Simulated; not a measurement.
# Au2Sn2, PBE: a self-consistent calculation at fixed positions

Program: an electronic-structure code (development build), plane waves with its own PAW datasets. The cell matches entry 9008883 of the Crystallography Open Database, at 0.984 times its volume per atom.

## Input

Lengths are in Å, energies in eV and positions fractional. Keys for the starting density, mixing and convergence are left out.

```yaml
crystal:
  lattice:
    - [2.145422, 3.715977, 0.0]
    - [-2.145422, 3.715977, 0.0]
    - [0.0, 0.0, 5.482414]
  atoms:
    - { symbol: Au, position: [0.0, 0.0, 0.0] }
    - { symbol: Au, position: [0.0, 0.0, 0.5] }
    - { symbol: Sn, position: [0.33333, 0.33334, 0.25] }
    - { symbol: Sn, position: [0.66666, 0.66667, 0.75] }
kpoints:
  mp_grid: { grid: [5, 5, 4], shift: [0.0, 0.0, 0.5] }
magnetization:
  spin_polarized: false
scf:
  occupations: { method: fermi_dirac }
  lower_state_search: "off"
hamiltonian:
  pseudopotentials: { kind: paw }
  xc: pbe
basis:
  ecutwfc: 420
```

## Result

- Free energy: -38347.6744 eV per cell, -9586.9186 eV per atom (its zero depends on the PAW datasets)
- Energy extrapolated to zero smearing: -38347.6446 eV per cell
- Valence electrons: 66
- k-points at the start of the run: 10
- Spin: not polarised

Electrons near each atom are the smooth valence density's integral over a sphere (radii in Å: Au 1.40, Sn 1.40). The spheres may overlap, only waves up to 11 Å⁻¹ are summed, and the values aren't ionic charges.

| Atom | Electrons |
|---|---|
| Au 1 | 18.01 |
| Au 2 | 18.01 |
| Sn 3 | 12.25 |
| Sn 4 | 12.25 |

Long-wave Fourier components of the smooth valence density, as its integral over the cell times exp(-iG·r), in electrons:

| h k l | d, Å | Re | Im |
|---|---|---|---|
| 1 1 0 | 3.716 | 17.9 | 0.00 |
| 0 1 0 | 3.716 | 17.9 | 0.00 |
| 1 0 0 | 3.716 | 17.9 | 0.00 |
| 0 1 1 | 3.076 | -14.4 | 0.00 |
| 0 1 -1 | 3.076 | 14.4 | 0.00 |
| 1 0 1 | 3.076 | -14.4 | 0.00 |
| 1 0 -1 | 3.076 | 14.4 | 0.00 |
| 1 1 1 | 3.076 | 14.4 | 0.00 |
| 1 1 -1 | 3.076 | -14.4 | 0.00 |
| 0 0 2 | 2.741 | 6.55 | 0.00 |
| 0 1 2 | 2.206 | 22.3 | 0.00 |
| 0 1 -2 | 2.206 | 22.3 | 0.00 |
| 1 0 2 | 2.206 | 22.3 | 0.00 |
| 1 0 -2 | 2.206 | 22.3 | 0.00 |

This state isn't known to be the ground state.
